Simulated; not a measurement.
# LuKSe2, r2SCAN: a self-consistent calculation at fixed positions

Program: an electronic-structure code (development build), plane waves with its own PAW datasets. The cell is a known structure type with other elements put in, at an estimated volume. It was generated, and needn't be a real material.

## Input

Lengths are in Å, energies in eV and positions fractional. Keys for the starting density, mixing and convergence are left out.

```yaml
crystal:
  lattice:
    - [4.019593, 0.0, 0.0]
    - [-2.009796, 3.481075, 0.0]
    - [-2.009796, 1.160358, 7.420653]
  atoms:
    - { symbol: Lu, position: [0.5, 0.5, 0.5] }
    - { symbol: K, position: [0.0, 0.0, 0.0] }
    - { symbol: Se, position: [0.23369, 0.76631, 0.70107] }
    - { symbol: Se, position: [0.76631, 0.23369, 0.29893] }
kpoints:
  mp_grid: { grid: [5, 5, 3], shift: [0.0, 0.0, 0.5] }
magnetization:
  spin_polarized: false
scf:
  occupations: { method: fermi_dirac }
  lower_state_search: "off"
hamiltonian:
  pseudopotentials: { kind: paw }
  xc: r2scan
basis:
  ecutwfc: 500
```

## Result

- Free energy: -27250.2787 eV per cell, -6812.5697 eV per atom (its zero depends on the PAW datasets)
- Energy extrapolated to zero smearing: -27250.2787 eV per cell
- Valence electrons: 66
- k-points at the start of the run: 24
- Spin: not polarised

Electrons near each atom are the smooth valence density's integral over a sphere (radii in Å: Lu 1.40, K 1.40, Se 1.40). The spheres may overlap, only waves up to 11 Å⁻¹ are summed, and the values aren't ionic charges.

| Atom | Electrons |
|---|---|
| Lu 1 | 22.87 |
| K 2 | 7.88 |
| Se 3 | 15.24 |
| Se 4 | 15.24 |

Long-wave Fourier components of the smooth valence density, as its integral over the cell times exp(-iG·r), in electrons:

| h k l | d, Å | Re | Im |
|---|---|---|---|
| 0 0 1 | 7.421 | -24.2 | 0.00 |
| 0 0 2 | 3.710 | 4.73 | 0.00 |
| 1 0 0 | 3.439 | -10.3 | 0.00 |
| 0 1 0 | 3.439 | -10.3 | 0.00 |
| 1 -1 -1 | 3.439 | -10.3 | 0.00 |
| 0 1 1 | 3.322 | 0.73 | 0.00 |
| 1 0 -1 | 3.322 | 0.73 | 0.00 |
| 1 -1 0 | 3.322 | 0.73 | 0.00 |
| 0 1 -1 | 2.951 | 41.9 | 0.00 |
| 1 0 1 | 2.951 | 41.9 | 0.00 |
| 1 -1 -2 | 2.951 | 41.9 | 0.00 |
| 0 1 2 | 2.742 | -1.54 | 0.00 |
| 1 0 -2 | 2.742 | -1.54 | 0.00 |
| 1 -1 1 | 2.742 | -1.54 | 0.00 |

This state isn't known to be the ground state.
